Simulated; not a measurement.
# Lu2O8Hg2, r2SCAN: a self-consistent calculation at fixed positions

Program: an electronic-structure code (development build), plane waves with its own PAW datasets. The cell is a known structure type with other elements put in, at an estimated volume. It was generated, and needn't be a real material.

## Input

Lengths are in Å, energies in eV and positions fractional. Keys for the starting density, mixing and convergence are left out.

```yaml
crystal:
  lattice:
    - [-3.742419, 3.742419, 3.300597]
    - [3.742419, -3.742419, 3.300597]
    - [3.742419, 3.742419, -3.300597]
  atoms:
    - { symbol: Lu, position: [0.0, 0.0, 0.0] }
    - { symbol: Lu, position: [0.75, 0.25, 0.5] }
    - { symbol: O, position: [0.511, 0.331, 0.18] }
    - { symbol: O, position: [0.081, 0.401, 0.32] }
    - { symbol: O, position: [0.151, 0.331, 0.82] }
    - { symbol: O, position: [0.081, 0.761, 0.68] }
    - { symbol: O, position: [0.239, 0.919, 0.32] }
    - { symbol: O, position: [0.669, 0.489, 0.82] }
    - { symbol: O, position: [0.599, 0.919, 0.68] }
    - { symbol: O, position: [0.669, 0.849, 0.18] }
    - { symbol: Hg, position: [0.5, 0.5, 0.0] }
    - { symbol: Hg, position: [0.25, 0.75, 0.5] }
kpoints:
  mp_grid: { grid: [4, 4, 4], shift: [0.5, 0.5, 0.5] }
magnetization:
  spin_polarized: false
scf:
  occupations: { method: gaussian, width: 0.1799 }
  lower_state_search: "off"
hamiltonian:
  pseudopotentials: { kind: paw }
  xc: r2scan
basis:
  ecutwfc: 500
```

## Result

- Free energy: -61671.3580 eV per cell, -5139.2798 eV per atom (its zero depends on the PAW datasets)
- Energy extrapolated to zero smearing: -61671.2593 eV per cell
- Valence electrons: 138
- k-points at the start of the run: 11
- Spin: not polarised

Electrons near each atom are the smooth valence density's integral over a sphere (radii in Å: Lu 1.40, O 0.95, Hg 1.40). The spheres may overlap, only waves up to 11 Å⁻¹ are summed, and the values aren't ionic charges.

| Atom | Electrons |
|---|---|
| Lu 1 | 22.54 |
| Lu 2 | 22.54 |
| O 3 | 5.79 |
| O 4 | 5.79 |
| O 5 | 5.79 |
| O 6 | 5.79 |
| O 7 | 5.79 |
| O 8 | 5.79 |
| O 9 | 5.79 |
| O 10 | 5.79 |
| Hg 11 | 20.79 |
| Hg 12 | 20.79 |

Long-wave Fourier components of the smooth valence density, as its integral over the cell times exp(-iG·r), in electrons:

| h k l | d, Å | Re | Im |
|---|---|---|---|
| 0 1 0 | 4.951 | 2.68 | -2.68 |
| 0 1 -1 | 4.951 | 2.68 | 2.68 |
| 1 0 0 | 4.951 | 2.68 | 2.68 |
| 1 0 -1 | 4.951 | 2.68 | -2.68 |
| 1 -1 1 | 3.742 | 73.7 | 0.00 |
| 1 -1 -1 | 3.742 | 73.7 | 0.00 |
| 0 1 1 | 2.985 | -2.51 | -2.51 |
| 0 1 -2 | 2.985 | -2.51 | 2.51 |
| 1 0 1 | 2.985 | -2.51 | 2.51 |
| 1 0 -2 | 2.985 | -2.51 | -2.51 |
| 1 -2 0 | 2.985 | -2.51 | 2.51 |
| 1 -2 1 | 2.985 | -2.51 | -2.51 |
| 2 -1 0 | 2.985 | -2.51 | 2.51 |
| 2 -1 -1 | 2.985 | -2.51 | -2.51 |

This state isn't known to be the ground state.
